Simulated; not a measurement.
# CdRb2Se2O6, PBE: a self-consistent calculation at fixed positions

Program: an electronic-structure code (development build), plane waves with its own PAW datasets. The cell is strained, with displaced atoms. It was generated, and needn't be a real material.

## Input

Lengths are in Å, energies in eV and positions fractional. Keys for the starting density, mixing and convergence are left out.

```yaml
crystal:
  lattice:
    - [5.909838, 0.013611, -0.001936]
    - [-2.943131, 5.086322, 0.00083]
    - [-2.953197, 1.690722, 6.761474]
  atoms:
    - { symbol: Cd, position: [0.011965, 0.006636, 0.00094] }
    - { symbol: Rb, position: [0.810803, 0.202139, 0.405906] }
    - { symbol: Rb, position: [0.19826, 0.813541, 0.582464] }
    - { symbol: Se, position: [0.633152, 0.379494, 0.883481] }
    - { symbol: Se, position: [0.377674, 0.630729, 0.120695] }
    - { symbol: O, position: [0.737181, 0.257642, 0.76723] }
    - { symbol: O, position: [0.737597, 0.712287, 0.76326] }
    - { symbol: O, position: [0.282242, 0.25239, 0.77413] }
    - { symbol: O, position: [0.252557, 0.737817, 0.2279] }
    - { symbol: O, position: [0.707801, 0.749579, 0.225779] }
    - { symbol: O, position: [0.2561, 0.291427, 0.22958] }
kpoints:
  mp_grid: { grid: [4, 4, 3], shift: [0.0, 0.0, 0.5] }
magnetization:
  spin_polarized: false
scf:
  occupations: { method: fermi_dirac }
  lower_state_search: "off"
hamiltonian:
  pseudopotentials: { kind: paw }
  xc: pbe
basis:
  ecutwfc: 420
```

## Result

- Free energy: -29130.8927 eV per cell, -2648.2630 eV per atom (its zero depends on the PAW datasets)
- Energy extrapolated to zero smearing: -29130.8927 eV per cell
- Valence electrons: 106
- k-points at the start of the run: 26
- Spin: not polarised

Electrons near each atom are the smooth valence density's integral over a sphere (radii in Å: Cd 1.40, Rb 1.40, Se 1.40, O 0.95). The spheres may overlap, only waves up to 11 Å⁻¹ are summed, and the values aren't ionic charges.

| Atom | Electrons |
|---|---|
| Cd 1 | 18.48 |
| Rb 2 | 7.44 |
| Rb 3 | 7.44 |
| Se 4 | 16.52 |
| Se 5 | 16.89 |
| O 6 | 5.67 |
| O 7 | 5.71 |
| O 8 | 5.65 |
| O 9 | 5.71 |
| O 10 | 5.75 |
| O 11 | 5.72 |

Long-wave Fourier components of the smooth valence density, as its integral over the cell times exp(-iG·r), in electrons:

| h k l | d, Å | Re | Im |
|---|---|---|---|
| 0 0 1 | 6.761 | 31.0 | -0.77 |
| 1 0 0 | 4.965 | -0.94 | -0.91 |
| 1 -1 -1 | 4.948 | -1.95 | -0.76 |
| 0 1 0 | 4.940 | -0.99 | -0.30 |
| 1 0 -1 | 4.573 | 16.6 | -0.68 |
| 1 -1 0 | 4.556 | 16.8 | -0.20 |
| 0 1 1 | 4.551 | 16.3 | -0.47 |
| 1 0 1 | 3.602 | -17.0 | -0.71 |
| 1 -1 -2 | 3.597 | -16.4 | -1.36 |
| 0 1 -1 | 3.593 | -16.8 | -0.51 |
| 0 0 2 | 3.380 | -7.22 | -0.61 |
| 1 0 -2 | 3.181 | 41.6 | -1.97 |
| 1 -1 1 | 3.174 | 43.0 | 0.03 |
| 0 1 2 | 3.173 | 42.8 | -1.20 |

This state isn't known to be the ground state.
